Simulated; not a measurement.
# Ir4Y2In4, PBEsol: a self-consistent calculation at fixed positions

Program: an electronic-structure code (development build), plane waves with its own PAW datasets. The cell is a known structure type with other elements put in, at an estimated volume. It was generated, and needn't be a real material.

## Input

Lengths are in Å, energies in eV and positions fractional. Keys for the starting density, mixing and convergence are left out.

```yaml
crystal:
  lattice:
    - [4.34296048, 0.0, 0.0]
    - [0.0, 4.34296048, 0.0]
    - [0.0, 0.0, 10.36679278]
  atoms:
    - { symbol: Ir, position: [0.75, 0.25, 0.0] }
    - { symbol: Ir, position: [0.25, 0.75, 0.0] }
    - { symbol: Ir, position: [0.25, 0.25, 0.626] }
    - { symbol: Ir, position: [0.75, 0.75, 0.374] }
    - { symbol: "Y", position: [0.25, 0.25, 0.252] }
    - { symbol: "Y", position: [0.75, 0.75, 0.748] }
    - { symbol: In, position: [0.75, 0.25, 0.5] }
    - { symbol: In, position: [0.25, 0.75, 0.5] }
    - { symbol: In, position: [0.25, 0.25, 0.867] }
    - { symbol: In, position: [0.75, 0.75, 0.133] }
kpoints:
  mp_grid: { grid: [4, 4, 2], shift: [0.5, 0.5, 0.5] }
magnetization:
  spin_polarized: false
scf:
  occupations: { method: fermi_dirac }
  lower_state_search: "off"
hamiltonian:
  pseudopotentials: { kind: paw }
  xc: pbesol
basis:
  ecutwfc: 420
```

## Result

- Free energy: -76889.7438 eV per cell, -7688.9744 eV per atom (its zero depends on the PAW datasets)
- Energy extrapolated to zero smearing: -76889.6633 eV per cell
- Valence electrons: 142
- k-points at the start of the run: 3
- Spin: not polarised

Electrons near each atom are the smooth valence density's integral over a sphere (radii in Å: Ir 1.40, Y 1.40, In 1.40). The spheres may overlap, only waves up to 11 Å⁻¹ are summed, and the values aren't ionic charges.

| Atom | Electrons |
|---|---|
| Ir 1 | 16.04 |
| Ir 2 | 16.04 |
| Ir 3 | 16.31 |
| Ir 4 | 16.31 |
| Y 5 | 8.73 |
| Y 6 | 8.73 |
| In 7 | 12.05 |
| In 8 | 12.05 |
| In 9 | 12.07 |
| In 10 | 12.07 |

Long-wave Fourier components of the smooth valence density, as its integral over the cell times exp(-iG·r), in electrons:

| h k l | d, Å | Re | Im |
|---|---|---|---|
| 0 0 1 | 10.367 | 1.30 | 0.00 |
| 0 0 2 | 5.183 | 30.6 | 0.00 |
| 0 1 1 | 4.006 | 18.0 | 0.00 |
| 0 1 -1 | 4.006 | -18.0 | 0.00 |
| 1 0 1 | 4.006 | 18.0 | 0.00 |
| 1 0 -1 | 4.006 | -18.0 | 0.00 |
| 0 0 3 | 3.456 | 8.87 | 0.00 |
| 0 1 2 | 3.329 | -5.35 | 0.00 |
| 0 1 -2 | 3.329 | 5.35 | 0.00 |
| 1 0 2 | 3.329 | -5.35 | 0.00 |
| 1 0 -2 | 3.329 | 5.35 | 0.00 |
| 1 1 0 | 3.071 | -10.6 | 0.00 |
| 1 -1 0 | 3.071 | 10.6 | 0.00 |
| 1 1 1 | 2.945 | 8.57 | 0.00 |

This state isn't known to be the ground state.
